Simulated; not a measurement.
# Sc2Na2Br6, PBE +U: a self-consistent calculation at fixed positions

Program: an electronic-structure code (development build), plane waves with its own PAW datasets. The cell is a known structure type with other elements put in, at an estimated volume. It was generated, and needn't be a real material.

## Input

Lengths are in Å, energies in eV and positions fractional. Keys for the starting density, mixing and convergence are left out.

```yaml
crystal:
  lattice:
    - [3.678165, 6.370766, 0.0]
    - [-3.678165, 6.370766, 0.0]
    - [0.0, 0.0, 6.141612]
  atoms:
    - { symbol: Sc, position: [0.0, 0.0, 0.0] }
    - { symbol: Sc, position: [0.0, 0.0, 0.5] }
    - { symbol: Na, position: [0.3333, 0.3334, 0.75] }
    - { symbol: Na, position: [0.6666, 0.6667, 0.25] }
    - { symbol: Br, position: [0.16, 0.16, 0.25] }
    - { symbol: Br, position: [0.84, 0.32, 0.75] }
    - { symbol: Br, position: [0.68, 0.16, 0.25] }
    - { symbol: Br, position: [0.84, 0.84, 0.75] }
    - { symbol: Br, position: [0.16, 0.68, 0.25] }
    - { symbol: Br, position: [0.32, 0.84, 0.75] }
kpoints:
  mp_grid: { grid: [3, 3, 3], shift: [0.0, 0.0, 0.0] }
magnetization:
  spin_polarized: false
scf:
  occupations: { method: methfessel_paxton, width: 0.1184 }
  lower_state_search: "off"
hamiltonian:
  pseudopotentials: { kind: paw }
  xc: pbe
  hubbard:
    projectors: all-electron-ortho-atomic
    sites: [{ species: Br, l: p, u_eff: 1.7 }]
basis:
  ecutwfc: 420
```

## Result

- Free energy: -23954.3730 eV per cell, -2395.4373 eV per atom (its zero depends on the PAW datasets)
- Energy extrapolated to zero smearing: -23954.3740 eV per cell
- Valence electrons: 82
- k-points at the start of the run: 8
- Spin: not polarised

Electrons near each atom are the smooth valence density's integral over a sphere (radii in Å: Sc 1.40, Na 1.40, Br 1.40). The spheres may overlap, only waves up to 11 Å⁻¹ are summed, and the values aren't ionic charges.

| Atom | Electrons |
|---|---|
| Sc 1 | 9.95 |
| Sc 2 | 9.95 |
| Na 3 | 8.04 |
| Na 4 | 8.04 |
| Br 5 | 6.24 |
| Br 6 | 6.24 |
| Br 7 | 6.24 |
| Br 8 | 6.24 |
| Br 9 | 6.24 |
| Br 10 | 6.24 |

Eigenvalues of the Hubbard occupation matrices (for one spin):

- Br 5 4p: 0.91 0.91 0.94
- Br 6 4p: 0.91 0.91 0.94
- Br 7 4p: 0.91 0.91 0.94
- Br 8 4p: 0.91 0.91 0.94
- Br 9 4p: 0.91 0.91 0.94
- Br 10 4p: 0.91 0.91 0.94

Long-wave Fourier components of the smooth valence density, as its integral over the cell times exp(-iG·r), in electrons:

| h k l | d, Å | Re | Im |
|---|---|---|---|
| 0 1 0 | 6.371 | 18.4 | 0.00 |
| 1 0 0 | 6.371 | 18.4 | 0.00 |
| 1 1 0 | 6.371 | 18.4 | 0.00 |
| 0 1 1 | 4.422 | 5.36 | 0.00 |
| 0 1 -1 | 4.422 | -5.36 | 0.00 |
| 1 0 1 | 4.422 | 5.36 | 0.00 |
| 1 0 -1 | 4.422 | -5.36 | 0.00 |
| 1 1 1 | 4.422 | -5.36 | 0.00 |
| 1 1 -1 | 4.422 | 5.36 | 0.00 |
| 1 -1 0 | 3.678 | 21.2 | 0.01 |
| 1 2 0 | 3.678 | 21.2 | 0.00 |
| 2 1 0 | 3.678 | 21.2 | 0.00 |
| 0 2 0 | 3.185 | -2.75 | 0.00 |
| 2 0 0 | 3.185 | -2.75 | 0.00 |

This state isn't known to be the ground state.
